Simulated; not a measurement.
# Nd3GaN, r2SCAN: a self-consistent calculation at fixed positions

Program: an electronic-structure code (development build), plane waves with its own PAW datasets. The cell is strained, with displaced atoms. It was generated, and needn't be a real material.

## Input

Lengths are in Å, energies in eV and positions fractional. Keys for the starting density, mixing and convergence are left out.

```yaml
crystal:
  lattice:
    - [5.002724, -0.047911, -0.016261]
    - [-0.047911, 4.947272, -0.010553]
    - [-0.016261, -0.010553, 5.002119]
  atoms:
    - { symbol: Nd, position: [0.999328, 0.489736, 0.507478] }
    - { symbol: Nd, position: [0.511924, 0.005579, 0.528962] }
    - { symbol: Nd, position: [0.495042, 0.510586, 0.996982] }
    - { symbol: Ga, position: [0.51069, 0.51158, 0.496547] }
    - { symbol: "N", position: [0.997868, 0.000423, 0.013028] }
kpoints:
  mp_grid: { grid: [4, 4, 4], shift: [0.0, 0.0, 0.0] }
magnetization:
  spin_polarized: false
scf:
  occupations: { method: fermi_dirac, width: 0.0595 }
  lower_state_search: standard
hamiltonian:
  pseudopotentials: { kind: paw }
  xc: r2scan
basis:
  ecutwfc: 500
```

## Result

- Free energy: -26196.1263 eV per cell, -5239.2253 eV per atom (its zero depends on the PAW datasets)
- Energy extrapolated to zero smearing: -26195.9445 eV per cell
- Valence electrons: 60
- k-points at the start of the run: 36
- Spin: not polarised

Electrons near each atom are the smooth valence density's integral over a sphere (radii in Å: Nd 1.40, Ga 1.40, N 1.02). The spheres may overlap, only waves up to 11 Å⁻¹ are summed, and the values aren't ionic charges.

| Atom | Electrons |
|---|---|
| Nd 1 | 11.78 |
| Nd 2 | 11.81 |
| Nd 3 | 11.78 |
| Ga 4 | 13.38 |
| N 5 | 4.28 |

Long-wave Fourier components of the smooth valence density, as its integral over the cell times exp(-iG·r), in electrons:

| h k l | d, Å | Re | Im |
|---|---|---|---|
| 0 0 1 | 5.002 | -17.0 | 1.93 |
| 1 0 0 | 5.002 | -17.1 | 1.33 |
| 0 1 0 | 4.947 | -17.0 | 0.48 |
| 1 -1 0 | 3.552 | 6.23 | 1.67 |
| 1 0 -1 | 3.549 | 6.17 | -0.17 |
| 1 0 1 | 3.525 | 5.99 | -2.81 |
| 0 1 -1 | 3.525 | 6.28 | -0.22 |
| 0 1 1 | 3.510 | 6.42 | 1.32 |
| 1 1 0 | 3.484 | 6.24 | -1.32 |
| 1 -1 -1 | 2.898 | 13.1 | 1.77 |
| 1 -1 1 | 2.894 | 12.9 | -1.78 |
| 1 1 -1 | 2.869 | 12.9 | 2.56 |
| 1 1 1 | 2.849 | 12.6 | -0.90 |
| 0 0 2 | 2.501 | 25.4 | -2.22 |

This state isn't known to be the ground state.
